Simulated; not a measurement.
# In12Li12, r2SCAN: a self-consistent calculation at fixed positions

Program: an electronic-structure code (development build), plane waves with its own PAW datasets. The cell is a slab in vacuum. It was generated, and needn't be a real material.

## Input

Lengths are in Å, energies in eV and positions fractional. Keys for the starting density, mixing and convergence are left out.

```yaml
crystal:
  lattice:
    - [4.964041, 0.0, 0.0]
    - [-2.527465, -4.219122, 0.0]
    - [0.0, 0.0, 36.267372]
  atoms:
    - { symbol: In, position: [0.175154, 0.872316, 0.031235] }
    - { symbol: In, position: [0.387649, 0.528615, 0.146091] }
    - { symbol: In, position: [0.766941, 0.092515, 0.267528] }
    - { symbol: In, position: [0.228725, 0.870704, 0.362858] }
    - { symbol: In, position: [0.395436, 0.532418, 0.475774] }
    - { symbol: In, position: [0.814411, 0.11118, 0.584505] }
    - { symbol: In, position: [0.37867, 0.490829, 0.073977] }
    - { symbol: In, position: [0.717793, 0.181036, 0.17676] }
    - { symbol: In, position: [0.117976, 0.891387, 0.298509] }
    - { symbol: In, position: [0.465004, 0.50427, 0.399054] }
    - { symbol: In, position: [0.682909, 0.12287, 0.503603] }
    - { symbol: In, position: [0.130249, 0.814791, 0.610295] }
    - { symbol: Li, position: [0.764731, 0.250701, 0.090044] }
    - { symbol: Li, position: [0.110771, 0.906003, 0.220381] }
    - { symbol: Li, position: [0.446417, 0.561838, 0.314223] }
    - { symbol: Li, position: [0.745525, 0.293732, 0.420443] }
    - { symbol: Li, position: [0.091488, 0.81944, 0.53925] }
    - { symbol: Li, position: [0.533256, 0.540241, 0.646572] }
    - { symbol: Li, position: [0.90305, 0.275747, 0.011553] }
    - { symbol: Li, position: [0.05423, 0.822474, 0.120872] }
    - { symbol: Li, position: [0.405431, 0.438879, 0.226422] }
    - { symbol: Li, position: [0.746416, 0.14955, 0.33774] }
    - { symbol: Li, position: [0.182531, 0.895335, 0.456078] }
    - { symbol: Li, position: [0.373285, 0.411537, 0.574562] }
kpoints:
  mp_grid: { grid: [4, 4, 1], shift: [0.5, 0.0, 0.0] }
magnetization:
  spin_polarized: false
scf:
  occupations: { method: gaussian, width: 0.1188 }
  lower_state_search: "off"
hamiltonian:
  pseudopotentials: { kind: paw }
  xc: r2scan
basis:
  ecutwfc: 500
```

## Result

- Free energy: -69805.4643 eV per cell, -2908.5610 eV per atom (its zero depends on the PAW datasets)
- Energy extrapolated to zero smearing: -69805.4478 eV per cell
- Valence electrons: 192
- k-points at the start of the run: 8
- Spin: not polarised

Electrons near each atom are the smooth valence density's integral over a sphere (radii in Å: In 1.40, Li 1.40). The spheres may overlap, only waves up to 11 Å⁻¹ are summed, and the values aren't ionic charges.

| Atom | Electrons |
|---|---|
| In 1 | 11.42 |
| In 2 | 11.54 |
| In 3 | 11.54 |
| In 4 | 11.69 |
| In 5 | 11.54 |
| In 6 | 11.52 |
| In 7 | 11.54 |
| In 8 | 11.41 |
| In 9 | 11.71 |
| In 10 | 11.53 |
| In 11 | 11.51 |
| In 12 | 11.53 |
| Li 13 | 2.61 |
| Li 14 | 2.55 |
| Li 15 | 2.66 |
| Li 16 | 2.79 |
| Li 17 | 2.62 |
| Li 18 | 2.33 |
| Li 19 | 2.45 |
| Li 20 | 2.51 |
| Li 21 | 2.52 |
| Li 22 | 2.83 |
| Li 23 | 2.64 |
| Li 24 | 2.73 |

Long-wave Fourier components of the smooth valence density, as its integral over the cell times exp(-iG·r), in electrons:

| h k l | d, Å | Re | Im |
|---|---|---|---|
| 0 0 1 | 36.267 | -40.1 | -72.6 |
| 0 0 2 | 18.134 | 23.9 | -28.9 |
| 0 0 3 | 12.089 | 1.35 | -0.81 |
| 0 0 4 | 9.067 | -11.6 | -27.9 |
| 0 0 5 | 7.253 | 6.94 | -5.79 |
| 0 0 6 | 6.045 | 1.19 | 7.93 |
| 0 0 7 | 5.181 | 3.61 | -29.2 |
| 0 0 8 | 4.533 | 11.9 | -7.51 |
| 1 -1 0 | 4.299 | -7.80 | 8.14 |
| 1 -1 1 | 4.269 | 9.87 | -2.11 |
| 1 -1 -1 | 4.269 | -0.21 | -2.13 |
| 1 0 0 | 4.258 | -12.1 | -16.7 |
| 1 0 1 | 4.229 | -2.22 | 5.44 |
| 1 0 -1 | 4.229 | 11.4 | -19.2 |

This state isn't known to be the ground state.
